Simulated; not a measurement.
# Au2YbSi2, PBE: a self-consistent calculation at fixed positions

Program: an electronic-structure code (development build), plane waves with its own PAW datasets. The cell is a known structure type with other elements put in, then strained and with its atoms displaced. It was generated, and needn't be a real material.

## Input

Lengths are in Å, energies in eV and positions fractional. Keys for the starting density, mixing and convergence are left out.

```yaml
crystal:
  lattice:
    - [0.007158, 4.18384, 0.001788]
    - [4.201759, 0.007158, 0.007129]
    - [2.095917, 2.093357, -5.024391]
  atoms:
    - { symbol: Au, position: [0.736291, 0.240633, 0.520322] }
    - { symbol: Au, position: [0.24809, 0.734337, 0.502063] }
    - { symbol: Yb, position: [0.00531, 0.972987, 0.004759] }
    - { symbol: Si, position: [0.399976, 0.391415, 0.246001] }
    - { symbol: Si, position: [0.652927, 0.614178, 0.788131] }
kpoints:
  mp_grid: { grid: [5, 5, 4], shift: [0.5, 0.5, 0.0] }
magnetization:
  spin_polarized: false
scf:
  occupations: { method: fermi_dirac }
  lower_state_search: "off"
hamiltonian:
  pseudopotentials: { kind: paw }
  xc: pbe
basis:
  ecutwfc: 420
```

## Result

- Free energy: -41367.5097 eV per cell, -8273.5019 eV per atom (its zero depends on the PAW datasets)
- Energy extrapolated to zero smearing: -41367.4595 eV per cell
- Valence electrons: 70
- k-points at the start of the run: 51
- Spin: not polarised

Electrons near each atom are the smooth valence density's integral over a sphere (radii in Å: Au 1.40, Yb 1.40, Si 1.40). The spheres may overlap, only waves up to 11 Å⁻¹ are summed, and the values aren't ionic charges.

| Atom | Electrons |
|---|---|
| Au 1 | 18.14 |
| Au 2 | 18.17 |
| Yb 3 | 22.05 |
| Si 4 | 3.81 |
| Si 5 | 3.75 |

Long-wave Fourier components of the smooth valence density, as its integral over the cell times exp(-iG·r), in electrons:

| h k l | d, Å | Re | Im |
|---|---|---|---|
| 0 0 1 | 5.029 | -10.3 | 1.53 |
| 0 1 0 | 3.882 | 15.0 | 3.19 |
| 0 1 1 | 3.872 | 17.9 | 2.99 |
| 1 0 0 | 3.864 | 15.0 | -0.23 |
| 1 0 1 | 3.862 | 15.2 | -0.35 |
| 1 1 1 | 2.970 | -4.94 | -0.25 |
| 1 -1 0 | 2.960 | -5.11 | -2.93 |
| 0 1 -1 | 2.625 | 14.7 | 2.93 |
| 1 0 -1 | 2.617 | 17.7 | 0.13 |
| 0 1 2 | 2.616 | 12.9 | 1.67 |
| 1 0 2 | 2.615 | 17.1 | -1.74 |
| 1 1 0 | 2.561 | 34.5 | 4.56 |
| 1 1 2 | 2.554 | 34.7 | 0.81 |
| 1 -1 1 | 2.553 | 34.4 | -5.45 |

This state isn't known to be the ground state.
